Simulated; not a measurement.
# NH4, PBE: a self-consistent calculation at fixed positions

Program: an electronic-structure code (development build), plane waves with its own PAW datasets. The system is an isolated atom, molecule or cluster in a periodic box.

## Input

Lengths are in Å, energies in eV and positions fractional. Keys for the starting density, mixing and convergence are left out.

```yaml
crystal:
  lattice:
    - [8.754115, 0.0, 0.0]
    - [0.0, 8.754115, 0.0]
    - [0.0, 0.0, 8.754115]
  atoms:
    - { symbol: "N", position: [0.5, 0.5, 0.5], spin: 1.0 }
    - { symbol: H, position: [0.562094557, 0.562094557, 0.562094557], spin: 0.0 }
    - { symbol: H, position: [0.562094557, 0.437905443, 0.437905443], spin: 0.0 }
    - { symbol: H, position: [0.437905443, 0.562094557, 0.437905443], spin: 0.0 }
    - { symbol: H, position: [0.437905443, 0.437905443, 0.562094557], spin: 0.0 }
kpoints:
  mp_grid: { grid: [1, 1, 1], shift: [0.0, 0.0, 0.0] }
magnetization:
  spin_polarized: true
scf:
  occupations: { method: fermi_dirac }
hamiltonian:
  pseudopotentials: { kind: paw }
  xc: pbe
basis:
  ecutwfc: 420
```

## Result

- Free energy: -445.7462 eV per cell, -89.1492 eV per atom (its zero depends on the PAW datasets)
- Energy extrapolated to zero smearing: -445.6769 eV per cell
- Valence electrons: 9
- k-points at the start of the run: 1
- Spin: collinear, with every site's spin moment under 0.01 μB

Electrons near each atom are the smooth valence density's integral over a sphere (radii in Å: N 1.02, H 0.66). The spheres may overlap, only waves up to 11 Å⁻¹ are summed, and the values aren't ionic charges.

| Atom | Electrons |
|---|---|
| N 1 | 5.96 |
| H 2 | 1.10 |
| H 3 | 1.10 |
| H 4 | 1.10 |
| H 5 | 1.10 |

Long-wave Fourier components of the smooth valence density, as its integral over the cell times exp(-iG·r), in electrons:

| h k l | d, Å | Re | Im |
|---|---|---|---|
| 0 0 1 | 8.754 | -7.90 | 0.00 |
| 0 1 0 | 8.754 | -7.90 | 0.00 |
| 1 0 0 | 8.754 | -7.90 | 0.00 |
| 0 1 1 | 6.190 | 7.18 | 0.00 |
| 0 1 -1 | 6.190 | 7.18 | 0.00 |
| 1 0 1 | 6.190 | 7.18 | 0.00 |
| 1 0 -1 | 6.190 | 7.18 | 0.00 |
| 1 1 0 | 6.190 | 7.18 | 0.00 |
| 1 -1 0 | 6.190 | 7.18 | 0.00 |
| 1 1 1 | 5.054 | -6.62 | -0.14 |
| 1 1 -1 | 5.054 | -6.62 | 0.14 |
| 1 -1 1 | 5.054 | -6.62 | 0.14 |
| 1 -1 -1 | 5.054 | -6.62 | -0.14 |
| 0 0 2 | 4.377 | 6.13 | 0.00 |

This state isn't known to be the ground state.
